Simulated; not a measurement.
# NaCrSe2, r2SCAN with spin-orbit coupling: a self-consistent calculation at fixed positions

Program: an electronic-structure code (development build), plane waves with its own PAW datasets. The cell is strained, with displaced atoms. It was generated, and needn't be a real material.

## Input

Lengths are in Å, energies in eV and positions fractional. Keys for the starting density, mixing and convergence are left out.

```yaml
crystal:
  lattice:
    - [1.891641, 3.200395, 0.023408]
    - [-1.830569, 3.165135, 0.012493]
    - [-0.000629, -2.08438, 6.615802]
  atoms:
    - { symbol: Na, position: [0.499452, 0.460336, 0.455589] }
    - { symbol: Cr, position: [0.971186, 0.040358, 0.981826], spin: 3, spin_axis: [-9.0e-05, -0.3005, 0.95378] }
    - { symbol: Se, position: [0.315274, 0.290067, 0.814673] }
    - { symbol: Se, position: [0.767143, 0.67511, 0.237057] }
kpoints:
  mp_grid: { grid: [6, 6, 3], shift: [0.5, 0.0, 0.0] }
magnetization:
  noncollinear: true
  spin_orbit: true
scf:
  occupations: { method: methfessel_paxton, width: 0.1988 }
hamiltonian:
  pseudopotentials: { kind: paw_fr }
  xc: r2scan
basis:
  ecutwfc: 500
```

## Result

- Free energy: -15823.1670 eV per cell, -3955.7918 eV per atom (its zero depends on the PAW datasets)
- Energy extrapolated to zero smearing: -15823.1674 eV per cell
- Valence electrons: 55
- k-points at the start of the run: 108
- Spin: spinor wavefunctions
- Total spin moment of the cell: about (0.0, -0.9, 2.9) μB

Electrons near each atom are the smooth valence density's integral over a sphere (radii in Å: Na 1.40, Cr 1.40, Se 1.40). The spheres may overlap, only waves up to 11 Å⁻¹ are summed, and the values aren't ionic charges. The spin moments are the program's own, under a smooth weight round each atom that overlaps its neighbours', so an atom can show some of a neighbour's spin and they needn't add up to the total.

| Atom | Electrons | Spin moment (x, y, z), μB |
|---|---|---|
| Na 1 | 8.50 | 0.00, 0.00, 0.00 |
| Cr 2 | 13.34 | 0.00, -0.82, 2.62 |
| Se 3 | 15.33 | 0.00, 0.00, 0.01 |
| Se 4 | 15.23 | 0.00, 0.01, -0.03 |

Long-wave Fourier components of the smooth valence density, as the integral over the cell of the density times exp(-iG·r), in electrons:

| h k l | d, Å | Re | Im |
|---|---|---|---|
| 0 0 1 | 6.627 | 11.6 | -2.05 |
| 0 0 2 | 3.314 | -4.03 | 12.5 |
| 1 0 0 | 3.203 | -0.58 | 2.61 |
| 0 1 0 | 3.147 | -5.20 | -4.95 |
| 1 1 -1 | 3.137 | 8.68 | -1.54 |
| 1 0 -1 | 3.071 | -6.12 | 0.96 |
| 1 1 0 | 3.041 | -3.18 | 3.88 |
| 0 1 -1 | 3.034 | -5.67 | -9.55 |
| 1 0 1 | 2.728 | 31.7 | -3.35 |
| 0 1 1 | 2.683 | 30.6 | 1.12 |
| 1 1 -2 | 2.667 | 34.0 | -0.97 |
| 1 0 -2 | 2.498 | -3.31 | 2.44 |
| 1 1 1 | 2.498 | -9.58 | 1.27 |
| 0 1 -2 | 2.486 | -0.78 | -2.99 |

This state isn't known to be the ground state.
